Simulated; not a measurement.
# P2Ti2Ca, PBE: a self-consistent calculation at fixed positions

Program: an electronic-structure code (development build), plane waves with its own PAW datasets. The cell is a known structure type with other elements put in, at an estimated volume. It was generated, and needn't be a real material.

## Input

Lengths are in Å, energies in eV and positions fractional. Keys for the starting density, mixing and convergence are left out.

```yaml
crystal:
  lattice:
    - [0.0, 3.92655, 0.0]
    - [3.92655, 0.0, 0.0]
    - [1.963275, 1.963275, -5.085163]
  atoms:
    - { symbol: P, position: [0.3643, 0.3643, 0.2714] }
    - { symbol: P, position: [0.6357, 0.6357, 0.7286] }
    - { symbol: Ti, position: [0.75, 0.25, 0.5] }
    - { symbol: Ti, position: [0.25, 0.75, 0.5] }
    - { symbol: Ca, position: [0.0, 0.0, 0.0] }
kpoints:
  mp_grid: { grid: [5, 5, 4], shift: [0.0, 0.0, 0.0] }
magnetization:
  spin_polarized: false
scf:
  occupations: { method: fermi_dirac }
  lower_state_search: "off"
hamiltonian:
  pseudopotentials: { kind: paw }
  xc: pbe
basis:
  ecutwfc: 420
```

## Result

- Free energy: -8331.0061 eV per cell, -1666.2012 eV per atom (its zero depends on the PAW datasets)
- Energy extrapolated to zero smearing: -8330.9538 eV per cell
- Valence electrons: 44
- k-points at the start of the run: 33
- Spin: not polarised

Electrons near each atom are the smooth valence density's integral over a sphere (radii in Å: P 1.39, Ti 1.40, Ca 1.40). The spheres may overlap, only waves up to 11 Å⁻¹ are summed, and the values aren't ionic charges.

| Atom | Electrons |
|---|---|
| P 1 | 5.19 |
| P 2 | 5.19 |
| Ti 3 | 11.76 |
| Ti 4 | 11.76 |
| Ca 5 | 8.57 |

Long-wave Fourier components of the smooth valence density, as its integral over the cell times exp(-iG·r), in electrons:

| h k l | d, Å | Re | Im |
|---|---|---|---|
| 0 0 1 | 5.085 | -13.1 | 0.00 |
| 0 1 0 | 3.663 | 3.17 | 0.00 |
| 0 1 1 | 3.663 | 3.17 | 0.00 |
| 1 0 0 | 3.663 | 3.17 | 0.00 |
| 1 0 1 | 3.663 | 3.17 | 0.00 |
| 1 1 1 | 2.776 | -5.46 | 0.00 |
| 1 -1 0 | 2.776 | -5.45 | 0.00 |
| 0 1 2 | 2.566 | 6.98 | 0.00 |
| 0 1 -1 | 2.566 | 6.98 | 0.00 |
| 1 0 2 | 2.566 | 6.98 | 0.00 |
| 1 0 -1 | 2.566 | 6.98 | 0.00 |
| 0 0 2 | 2.543 | 15.3 | 0.00 |
| 1 1 0 | 2.437 | 16.4 | 0.00 |
| 1 1 2 | 2.437 | 16.4 | 0.00 |

This state isn't known to be the ground state.
